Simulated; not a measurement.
# Zn3As3, PBE: a self-consistent calculation at fixed positions

Program: an electronic-structure code (development build), plane waves with its own PAW datasets. The system is an isolated atom, molecule or cluster in a periodic box.

## Input

Lengths are in Å, energies in eV and positions fractional. Keys for the starting density, mixing and convergence are left out.

```yaml
crystal:
  lattice:
    - [14.719565, 0.0, 0.0]
    - [0.0, 14.719565, 0.0]
    - [0.0, 0.0, 14.719565]
  atoms:
    - { symbol: Zn, position: [0.5, 0.5, 0.5] }
    - { symbol: As, position: [0.59510278, 0.40489722, 0.59510278] }
    - { symbol: Zn, position: [0.5, 0.5, 0.69020556] }
    - { symbol: As, position: [0.59510278, 0.59510278, 0.40489722] }
    - { symbol: As, position: [0.40489722, 0.59510278, 0.59510278] }
    - { symbol: Zn, position: [0.30979444, 0.5, 0.5] }
kpoints:
  mp_grid: { grid: [1, 1, 1], shift: [0.0, 0.0, 0.0] }
magnetization:
  spin_polarized: false
scf:
  occupations: { method: fermi_dirac }
  lower_state_search: "off"
hamiltonian:
  pseudopotentials: { kind: paw }
  xc: pbe
total_charge: 1
basis:
  ecutwfc: 420
```

## Result

- Free energy: -24513.2178 eV per cell, -4085.5363 eV per atom (its zero depends on the PAW datasets)
- Energy extrapolated to zero smearing: -24513.0743 eV per cell
- Valence electrons: 80
- k-points at the start of the run: 1
- Spin: not polarised

Electrons near each atom are the smooth valence density's integral over a sphere (radii in Å: Zn 1.40, As 1.40). The spheres may overlap, only waves up to 11 Å⁻¹ are summed, and the values aren't ionic charges.

| Atom | Electrons |
|---|---|
| Zn 1 | 11.37 |
| As 2 | 13.72 |
| Zn 3 | 11.09 |
| As 4 | 13.51 |
| As 5 | 13.88 |
| Zn 6 | 10.85 |

Long-wave Fourier components of the smooth valence density, as its integral over the cell times exp(-iG·r), in electrons:

| h k l | d, Å | Re | Im |
|---|---|---|---|
| 0 0 1 | 14.720 | -63.7 | 19.1 |
| 0 1 0 | 14.720 | -70.9 | 8.21 |
| 1 0 0 | 14.720 | -63.7 | -2.47 |
| 0 1 1 | 10.408 | 60.9 | -24.0 |
| 0 1 -1 | 10.408 | 51.9 | 10.7 |
| 1 0 1 | 10.408 | 53.8 | -13.5 |
| 1 0 -1 | 10.408 | 44.8 | 21.1 |
| 1 1 0 | 10.408 | 61.0 | -2.78 |
| 1 -1 0 | 10.408 | 51.8 | 10.5 |
| 1 1 1 | 8.498 | -54.5 | 23.8 |
| 1 1 -1 | 8.498 | -39.8 | -22.8 |
| 1 -1 1 | 8.498 | -39.7 | -1.93 |
| 1 -1 -1 | 8.498 | -39.6 | -18.7 |
| 0 0 2 | 7.360 | 29.3 | -20.6 |

This state isn't known to be the ground state.
